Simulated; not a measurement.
# Ag2K2F8, a composed functional: a self-consistent calculation at fixed positions

Program: an electronic-structure code (development build), plane waves with its own PAW datasets. The cell is a known structure type with other elements put in, at an estimated volume, with no exact symmetry. It was generated, and needn't be a real material.

## Input

Lengths are in Å, energies in eV and positions fractional. Keys for the starting density, mixing and convergence are left out.

```yaml
crystal:
  lattice:
    - [0.03321555, 5.61588407, -0.06128667]
    - [5.85465474, 0.03321555, 0.11094481]
    - [2.83432797, 2.88509744, -5.80265574]
  atoms:
    - { symbol: Ag, position: [0.488868, 0.993328, 0.012095] }
    - { symbol: Ag, position: [0.987063, 0.497899, 0.988904] }
    - { symbol: K, position: [0.251206, 0.240543, 0.499271] }
    - { symbol: K, position: [0.751602, 0.770269, 0.493826] }
    - { symbol: F, position: [0.763937, 0.275486, 0.771698] }
    - { symbol: F, position: [0.253299, 0.453517, 0.774745] }
    - { symbol: F, position: [0.457038, 0.952082, 0.780844] }
    - { symbol: F, position: [0.945029, 0.800361, 0.781819] }
    - { symbol: F, position: [0.707687, 0.561338, 0.242009] }
    - { symbol: F, position: [0.229284, 0.744102, 0.230922] }
    - { symbol: F, position: [0.064955, 0.248327, 0.228664] }
    - { symbol: F, position: [0.552551, 0.02714, 0.219064] }
kpoints:
  mp_grid: { grid: [4, 4, 3], shift: [0.0, 0.5, 0.5] }
magnetization:
  spin_polarized: false
scf:
  occupations: { method: fermi_dirac }
  lower_state_search: "off"
hamiltonian:
  pseudopotentials: { kind: paw }
  xc: { exchange: { pbe: 0.79, slater: 0.21 }, correlation: pbesol }
basis:
  ecutwfc: 420
```

## Result

- Free energy: -24612.6521 eV per cell, -2051.0543 eV per atom (its zero depends on the PAW datasets)
- Energy extrapolated to zero smearing: -24612.6519 eV per cell
- Valence electrons: 112
- k-points at the start of the run: 24
- Spin: not polarised

Electrons near each atom are the smooth valence density's integral over a sphere (radii in Å: Ag 1.40, K 1.40, F 0.96). The spheres may overlap, only waves up to 11 Å⁻¹ are summed, and the values aren't ionic charges.

| Atom | Electrons |
|---|---|
| Ag 1 | 19.66 |
| Ag 2 | 18.90 |
| K 3 | 7.86 |
| K 4 | 7.85 |
| F 5 | 6.68 |
| F 6 | 6.79 |
| F 7 | 6.74 |
| F 8 | 6.68 |
| F 9 | 6.65 |
| F 10 | 6.79 |
| F 11 | 6.65 |
| F 12 | 6.82 |

Long-wave Fourier components of the smooth valence density, as its integral over the cell times exp(-iG·r), in electrons:

| h k l | d, Å | Re | Im |
|---|---|---|---|
| 0 0 1 | 5.823 | 26.0 | -0.59 |
| 0 1 0 | 5.310 | 2.51 | 1.55 |
| 0 1 1 | 5.151 | 2.03 | -0.71 |
| 1 0 1 | 5.101 | -1.38 | 3.31 |
| 1 0 0 | 5.015 | -0.75 | 0.04 |
| 1 1 1 | 4.076 | -32.7 | -0.84 |
| 1 -1 0 | 4.027 | -29.2 | 0.75 |
| 1 -1 1 | 3.378 | -39.6 | -1.92 |
| 1 1 0 | 3.356 | -40.8 | -2.84 |
| 1 1 2 | 3.323 | -37.4 | -1.12 |
| 0 1 -1 | 3.293 | -1.47 | 1.83 |
| 1 -1 -1 | 3.249 | -39.3 | -0.16 |
| 1 0 2 | 3.226 | -0.79 | 4.68 |
| 0 1 2 | 3.180 | -0.73 | -4.94 |

This state isn't known to be the ground state.
